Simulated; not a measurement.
# Y8Sb6, PBE: a self-consistent calculation at fixed positions

Program: an electronic-structure code (development build), plane waves with its own PAW datasets. The cell is strained, with displaced atoms. It was generated, and needn't be a real material.

## Input

Lengths are in Å, energies in eV and positions fractional. Keys for the starting density, mixing and convergence are left out.

```yaml
crystal:
  lattice:
    - [-4.623608, 4.609835, 4.648385]
    - [4.612585, -4.546439, 4.573966]
    - [4.631332, 4.554163, -4.584989]
  atoms:
    - { symbol: "Y", position: [0.173599, 0.148236, 0.155927] }
    - { symbol: "Y", position: [0.84665, 0.514007, 0.94719] }
    - { symbol: "Y", position: [0.545729, 0.053912, 0.387509] }
    - { symbol: "Y", position: [0.992653, 0.876753, 0.508744] }
    - { symbol: "Y", position: [0.36819, 0.53613, 0.999239] }
    - { symbol: "Y", position: [0.632438, 0.660007, 0.650547] }
    - { symbol: "Y", position: [0.973573, 0.347023, 0.484234] }
    - { symbol: "Y", position: [0.509476, 0.054256, 0.882727] }
    - { symbol: Sb, position: [0.26603, 0.641444, 0.424454] }
    - { symbol: Sb, position: [0.404881, 0.248876, 0.629463] }
    - { symbol: Sb, position: [0.80702, 0.923848, 0.127803] }
    - { symbol: Sb, position: [0.152176, 0.735326, 0.882655] }
    - { symbol: Sb, position: [0.665374, 0.355207, 0.283446] }
    - { symbol: Sb, position: [0.874566, 0.130144, 0.756309] }
kpoints:
  mp_grid: { grid: [3, 3, 3], shift: [0.5, 0.5, 0.0] }
magnetization:
  spin_polarized: false
scf:
  occupations: { method: fermi_dirac }
  lower_state_search: "off"
hamiltonian:
  pseudopotentials: { kind: paw }
  xc: pbe
basis:
  ecutwfc: 420
```

## Result

- Free energy: -69706.3262 eV per cell, -4979.0233 eV per atom (its zero depends on the PAW datasets)
- Energy extrapolated to zero smearing: -69706.1146 eV per cell
- Valence electrons: 178
- k-points at the start of the run: 14
- Spin: not polarised

Electrons near each atom are the smooth valence density's integral over a sphere (radii in Å: Y 1.40, Sb 1.40). The spheres may overlap, only waves up to 11 Å⁻¹ are summed, and the values aren't ionic charges.

| Atom | Electrons |
|---|---|
| Y 1 | 8.90 |
| Y 2 | 8.95 |
| Y 3 | 9.06 |
| Y 4 | 8.84 |
| Y 5 | 8.82 |
| Y 6 | 8.95 |
| Y 7 | 9.17 |
| Y 8 | 8.95 |
| Sb 9 | 13.22 |
| Sb 10 | 13.35 |
| Sb 11 | 13.32 |
| Sb 12 | 13.35 |
| Sb 13 | 13.50 |
| Sb 14 | 13.30 |

Long-wave Fourier components of the smooth valence density, as its integral over the cell times exp(-iG·r), in electrons:

| h k l | d, Å | Re | Im |
|---|---|---|---|
| 1 0 0 | 6.545 | -0.02 | 6.28 |
| 1 0 -1 | 6.536 | 1.71 | 1.15 |
| 0 1 0 | 6.521 | 4.30 | -7.80 |
| 0 0 1 | 6.513 | -5.07 | 5.89 |
| 1 -1 0 | 6.502 | -8.57 | -0.88 |
| 0 1 -1 | 6.456 | 7.96 | 9.92 |
| 1 -1 -1 | 4.622 | 2.22 | 1.61 |
| 1 1 -1 | 4.611 | -2.14 | 3.57 |
| 1 -1 1 | 4.582 | 2.51 | -0.82 |
| 2 0 -1 | 3.782 | -0.15 | -14.5 |
| 1 1 0 | 3.778 | 17.6 | 21.8 |
| 2 -1 -1 | 3.776 | 5.30 | 22.8 |
| 0 1 1 | 3.775 | 1.53 | 11.0 |
| 1 0 1 | 3.768 | 10.2 | 6.55 |

This state isn't known to be the ground state.
